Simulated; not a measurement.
# BaCoAg2Se4, PBE +U with spin-orbit coupling: a self-consistent calculation at fixed positions

Program: an electronic-structure code (development build), plane waves with its own PAW datasets. The cell is a known structure type with other elements put in, at an estimated volume. It was generated, and needn't be a real material.

## Input

Lengths are in Å, energies in eV and positions fractional. Keys for the starting density, mixing and convergence are left out.

```yaml
crystal:
  lattice:
    - [-3.470091, 3.657363, 4.066094]
    - [3.470091, -3.657363, 4.066094]
    - [3.470091, 3.657363, -4.066094]
  atoms:
    - { symbol: Ba, position: [0.0, 0.0, 0.0] }
    - { symbol: Co, position: [0.5, 0.5, 0.0], spin: 3, spin_axis: [-0.53576, 0.56467, 0.62778] }
    - { symbol: Ag, position: [0.69269, 0.19269, 0.5] }
    - { symbol: Ag, position: [0.30731, 0.80731, 0.5] }
    - { symbol: Se, position: [0.52386, 0.53313, 0.40103] }
    - { symbol: Se, position: [0.1321, 0.12283, 0.59897] }
    - { symbol: Se, position: [0.47614, 0.87717, 0.00927] }
    - { symbol: Se, position: [0.8679, 0.46687, 0.99073] }
kpoints:
  mp_grid: { grid: [4, 4, 4], shift: [0.0, 0.0, 0.0] }
magnetization:
  noncollinear: true
  spin_orbit: true
scf:
  occupations: { method: fermi_dirac }
hamiltonian:
  pseudopotentials: { kind: paw_fr }
  xc: pbe
  hubbard:
    projectors: all-electron-ortho-atomic
    sites: [{ species: Co, l: d, u: 6.98, j: 0.83 }]
basis:
  ecutwfc: 420
```

## Result

- Free energy: -48146.0336 eV per cell, -6018.2542 eV per atom (its zero depends on the PAW datasets)
- Energy extrapolated to zero smearing: -48145.9641 eV per cell
- Valence electrons: 129
- k-points at the start of the run: 64
- Spin: spinor wavefunctions
- Total spin moment of the cell: about (-1.3, 1.4, 1.5) μB

Electrons near each atom are the smooth valence density's integral over a sphere (radii in Å: Ba 1.40, Co 1.39, Ag 1.40, Se 1.40). The spheres may overlap, only waves up to 11 Å⁻¹ are summed, and the values aren't ionic charges. The spin moments are the program's own, under a smooth weight round each atom that overlaps its neighbours', so an atom can show some of a neighbour's spin and they needn't add up to the total.

| Atom | Electrons | Spin moment (x, y, z), μB |
|---|---|---|
| Ba 1 | 7.33 | 0.00, 0.00, 0.00 |
| Co 2 | 16.20 | -1.34, 1.41, 1.54 |
| Ag 3 | 18.03 | 0.01, -0.01, -0.01 |
| Ag 4 | 18.03 | 0.01, -0.01, -0.01 |
| Se 5 | 15.06 | 0.02, -0.02, -0.02 |
| Se 6 | 15.06 | 0.01, -0.01, -0.02 |
| Se 7 | 15.06 | 0.01, -0.02, -0.02 |
| Se 8 | 15.06 | 0.01, -0.01, -0.02 |

Eigenvalues of the Hubbard occupation matrices (spin and orbital together):

- Co 2 3d: 0.10 0.10 0.12 0.99 0.99 0.99 0.99 0.99 0.99 1.00

Long-wave Fourier components of the smooth valence density, as its integral over the cell times exp(-iG·r), in electrons:

| h k l | d, Å | Re | Im |
|---|---|---|---|
| 0 1 -1 | 5.438 | -28.8 | 0.00 |
| 1 0 0 | 5.438 | -28.8 | 0.00 |
| 0 1 0 | 5.279 | -4.13 | 0.00 |
| 1 0 -1 | 5.279 | -4.13 | 0.00 |
| 0 0 1 | 5.035 | -5.81 | 0.00 |
| 1 -1 0 | 5.035 | -5.81 | 0.00 |
| 1 1 -1 | 4.066 | -31.6 | 0.00 |
| 1 -1 1 | 3.657 | 8.61 | 0.00 |
| 1 -1 -1 | 3.470 | 4.99 | 0.00 |
| 0 2 -1 | 3.163 | 33.7 | 33.9 |
| 1 1 0 | 3.163 | 33.7 | -33.9 |
| 1 1 -2 | 3.163 | 33.7 | -33.9 |
| 2 0 -1 | 3.163 | 33.7 | 33.9 |
| 0 1 -2 | 3.006 | 4.33 | 23.3 |

This state isn't known to be the ground state.
